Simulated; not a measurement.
# Ag6K2Se4, a composed functional: a self-consistent calculation at fixed positions

Program: an electronic-structure code (development build), plane waves with its own PAW datasets. The cell is strained, with displaced atoms. It was generated, and needn't be a real material.

## Input

Lengths are in Å, energies in eV and positions fractional. Keys for the starting density, mixing and convergence are left out.

```yaml
crystal:
  lattice:
    - [0.019662, 4.505154, -0.038478]
    - [8.598329, -2.215329, 0.044511]
    - [3.891593, 0.086302, -8.067231]
  atoms:
    - { symbol: Ag, position: [0.689267, 0.398029, 0.560946] }
    - { symbol: Ag, position: [0.277623, 0.610076, 0.478178] }
    - { symbol: K, position: [0.152653, 0.276291, 0.938393] }
    - { symbol: K, position: [0.820203, 0.739707, 0.029709] }
    - { symbol: Ag, position: [0.642588, 0.198418, 0.330933] }
    - { symbol: Ag, position: [0.408256, 0.827119, 0.630796] }
    - { symbol: Se, position: [0.505105, 0.044535, 0.75051] }
    - { symbol: Se, position: [0.506985, 0.955534, 0.218188] }
    - { symbol: Se, position: [0.244698, 0.416629, 0.303862] }
    - { symbol: Se, position: [0.791737, 0.58891, 0.725929] }
    - { symbol: Ag, position: [0.05873, 0.122336, 0.598931] }
    - { symbol: Ag, position: [0.939083, 0.884189, 0.38266] }
kpoints:
  mp_grid: { grid: [4, 3, 3], shift: [0.5, 0.0, 0.0] }
magnetization:
  spin_polarized: false
scf:
  occupations: { method: fermi_dirac }
  lower_state_search: "off"
hamiltonian:
  pseudopotentials: { kind: paw }
  xc: { exchange: rpbe, correlation: pbe }
basis:
  ecutwfc: 420
```

## Result

- Free energy: -70580.7488 eV per cell, -5881.7291 eV per atom (its zero depends on the PAW datasets)
- Energy extrapolated to zero smearing: -70580.7466 eV per cell
- Valence electrons: 196
- k-points at the start of the run: 18
- Spin: not polarised

Electrons near each atom are the smooth valence density's integral over a sphere (radii in Å: Ag 1.40, K 1.40, Se 1.40). The spheres may overlap, only waves up to 11 Å⁻¹ are summed, and the values aren't ionic charges.

| Atom | Electrons |
|---|---|
| Ag 1 | 18.00 |
| Ag 2 | 17.99 |
| K 3 | 7.81 |
| K 4 | 7.80 |
| Ag 5 | 17.92 |
| Ag 6 | 18.01 |
| Se 7 | 15.10 |
| Se 8 | 15.01 |
| Se 9 | 14.93 |
| Se 10 | 14.92 |
| Ag 11 | 18.07 |
| Ag 12 | 18.02 |

Long-wave Fourier components of the smooth valence density, as its integral over the cell times exp(-iG·r), in electrons:

| h k l | d, Å | Re | Im |
|---|---|---|---|
| 0 0 1 | 8.078 | -71.7 | 2.62 |
| 0 1 0 | 7.764 | 13.3 | -0.41 |
| 0 1 1 | 7.424 | -2.26 | -4.15 |
| 0 1 -1 | 4.679 | 12.5 | 3.81 |
| 0 1 2 | 4.456 | -13.7 | 1.40 |
| 1 0 0 | 4.327 | -18.2 | 4.09 |
| 1 -1 0 | 4.326 | -15.7 | 2.90 |
| 0 2 1 | 4.298 | 19.9 | 2.17 |
| 1 0 1 | 4.052 | -3.39 | 4.69 |
| 0 0 2 | 4.039 | -14.1 | -6.41 |
| 1 -1 -1 | 3.990 | -8.73 | -1.95 |
| 0 2 0 | 3.882 | 10.5 | 3.58 |
| 0 2 2 | 3.712 | -31.2 | -5.86 |
| 1 -1 1 | 3.659 | 26.3 | -3.79 |

This state isn't known to be the ground state.
